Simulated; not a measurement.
# Bi2Cd2I2Se4, PBE: a self-consistent calculation at fixed positions

Program: an electronic-structure code (development build), plane waves with its own PAW datasets. The cell matches entry 4001496 of the Crystallography Open Database, at 1.046 times its volume per atom.

## Input

Lengths are in Å, energies in eV and positions fractional. Keys for the starting density, mixing and convergence are left out.

```yaml
crystal:
  lattice:
    - [0.0, 4.255894, 0.0]
    - [6.933595, -2.127947, 0.0]
    - [0.158936, 0.0, -10.347143]
  atoms:
    - { symbol: Bi, position: [0.28679, 0.57358, 0.31286] }
    - { symbol: Bi, position: [0.71321, 0.42642, 0.68714] }
    - { symbol: Cd, position: [0.0, 0.0, 0.5] }
    - { symbol: Cd, position: [0.0, 0.0, 0.0] }
    - { symbol: I, position: [0.36088, 0.72176, 0.9234] }
    - { symbol: I, position: [0.63912, 0.27824, 0.0766] }
    - { symbol: Se, position: [0.92128, 0.84256, 0.25835] }
    - { symbol: Se, position: [0.07872, 0.15744, 0.74165] }
    - { symbol: Se, position: [0.35803, 0.71606, 0.55798] }
    - { symbol: Se, position: [0.64197, 0.28394, 0.44202] }
kpoints:
  mp_grid: { grid: [5, 3, 2], shift: [0.5, 0.5, 0.0] }
magnetization:
  spin_polarized: false
scf:
  occupations: { method: fermi_dirac, width: 0.0381 }
  lower_state_search: "off"
hamiltonian:
  pseudopotentials: { kind: paw }
  xc: pbe
basis:
  ecutwfc: 420
```

## Result

- Free energy: -78208.8296 eV per cell, -7820.8830 eV per atom (its zero depends on the PAW datasets)
- Energy extrapolated to zero smearing: -78208.8296 eV per cell
- Valence electrons: 168
- k-points at the start of the run: 16
- Spin: not polarised

Electrons near each atom are the smooth valence density's integral over a sphere (radii in Å: Bi 1.40, Cd 1.40, I 1.40, Se 1.40). The spheres may overlap, only waves up to 11 Å⁻¹ are summed, and the values aren't ionic charges.

| Atom | Electrons |
|---|---|
| Bi 1 | 12.63 |
| Bi 2 | 12.63 |
| Cd 3 | 18.59 |
| Cd 4 | 18.56 |
| I 5 | 15.08 |
| I 6 | 15.08 |
| Se 7 | 14.95 |
| Se 8 | 14.95 |
| Se 9 | 14.94 |
| Se 10 | 14.94 |

Long-wave Fourier components of the smooth valence density, as its integral over the cell times exp(-iG·r), in electrons:

| h k l | d, Å | Re | Im |
|---|---|---|---|
| 0 0 1 | 10.347 | -12.5 | 0.00 |
| 0 1 0 | 6.933 | 18.0 | 0.00 |
| 0 1 1 | 5.801 | 19.2 | 0.00 |
| 0 1 -1 | 5.719 | -1.97 | 0.00 |
| 0 0 2 | 5.174 | 27.1 | 0.00 |
| 0 1 2 | 4.177 | 11.5 | 0.00 |
| 0 1 -2 | 4.116 | 36.3 | 0.00 |
| 1 0 0 | 4.069 | 17.2 | 0.00 |
| 1 -1 0 | 4.069 | 17.2 | 0.00 |
| 1 0 1 | 3.792 | 11.2 | 0.00 |
| 1 -1 -1 | 3.792 | 11.2 | 0.00 |
| 1 0 -1 | 3.781 | -8.52 | 0.00 |
| 1 -1 1 | 3.781 | -8.52 | 0.00 |
| 0 2 0 | 3.466 | -12.2 | 0.00 |

This state isn't known to be the ground state.
